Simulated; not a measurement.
# ZnC4O4, PBE: a self-consistent calculation at fixed positions

Program: an electronic-structure code (development build), plane waves with its own PAW datasets. The system is an isolated atom, molecule or cluster in a periodic box.

## Input

Lengths are in Å, energies in eV and positions fractional. Keys for the starting density, mixing and convergence are left out.

```yaml
crystal:
  lattice:
    - [17.009853, 0.0, 0.0]
    - [0.0, 17.009853, 0.0]
    - [0.0, 0.0, 17.009853]
  atoms:
    - { symbol: Zn, position: [0.5, 0.5, 0.5] }
    - { symbol: C, position: [0.605652542, 0.5, 0.5] }
    - { symbol: O, position: [0.673260416, 0.5, 0.5] }
    - { symbol: C, position: [0.5, 0.605652542, 0.5] }
    - { symbol: O, position: [0.5, 0.673260416, 0.5] }
    - { symbol: C, position: [0.394347458, 0.5, 0.5] }
    - { symbol: O, position: [0.326739584, 0.5, 0.5] }
    - { symbol: C, position: [0.5, 0.394347458, 0.5] }
    - { symbol: O, position: [0.5, 0.326739584, 0.5] }
kpoints:
  mp_grid: { grid: [1, 1, 1], shift: [0.0, 0.0, 0.0] }
magnetization:
  spin_polarized: false
scf:
  occupations: { method: gaussian, width: 0.0218 }
  lower_state_search: "off"
hamiltonian:
  pseudopotentials: { kind: paw }
  xc: pbe
basis:
  ecutwfc: 420
```

## Result

- Free energy: -6582.2809 eV per cell, -731.3645 eV per atom (its zero depends on the PAW datasets)
- Energy extrapolated to zero smearing: -6582.2809 eV per cell
- Valence electrons: 52
- k-points at the start of the run: 1
- Spin: not polarised

Electrons near each atom are the smooth valence density's integral over a sphere (radii in Å: Zn 1.40, C 1.06, O 0.95). The spheres may overlap, only waves up to 11 Å⁻¹ are summed, and the values aren't ionic charges.

| Atom | Electrons |
|---|---|
| Zn 1 | 13.15 |
| C 2 | 4.93 |
| O 3 | 5.96 |
| C 4 | 4.93 |
| O 5 | 5.96 |
| C 6 | 4.93 |
| O 7 | 5.96 |
| C 8 | 4.93 |
| O 9 | 5.96 |

Long-wave Fourier components of the smooth valence density, as its integral over the cell times exp(-iG·r), in electrons:

| h k l | d, Å | Re | Im |
|---|---|---|---|
| 0 0 1 | 17.010 | -51.2 | 0.00 |
| 0 1 0 | 17.010 | -43.2 | 0.00 |
| 1 0 0 | 17.010 | -43.2 | 0.00 |
| 0 1 1 | 12.028 | 42.5 | 0.00 |
| 0 1 -1 | 12.028 | 42.5 | 0.00 |
| 1 0 1 | 12.028 | 42.5 | 0.00 |
| 1 0 -1 | 12.028 | 42.5 | 0.00 |
| 1 1 0 | 12.028 | 34.6 | 0.00 |
| 1 -1 0 | 12.028 | 34.6 | 0.00 |
| 1 1 1 | 9.821 | -34.0 | 0.00 |
| 1 1 -1 | 9.821 | -34.0 | 0.00 |
| 1 -1 1 | 9.821 | -34.0 | 0.00 |
| 1 -1 -1 | 9.821 | -34.0 | 0.00 |
| 0 0 2 | 8.505 | 49.0 | 0.00 |

This state isn't known to be the ground state.
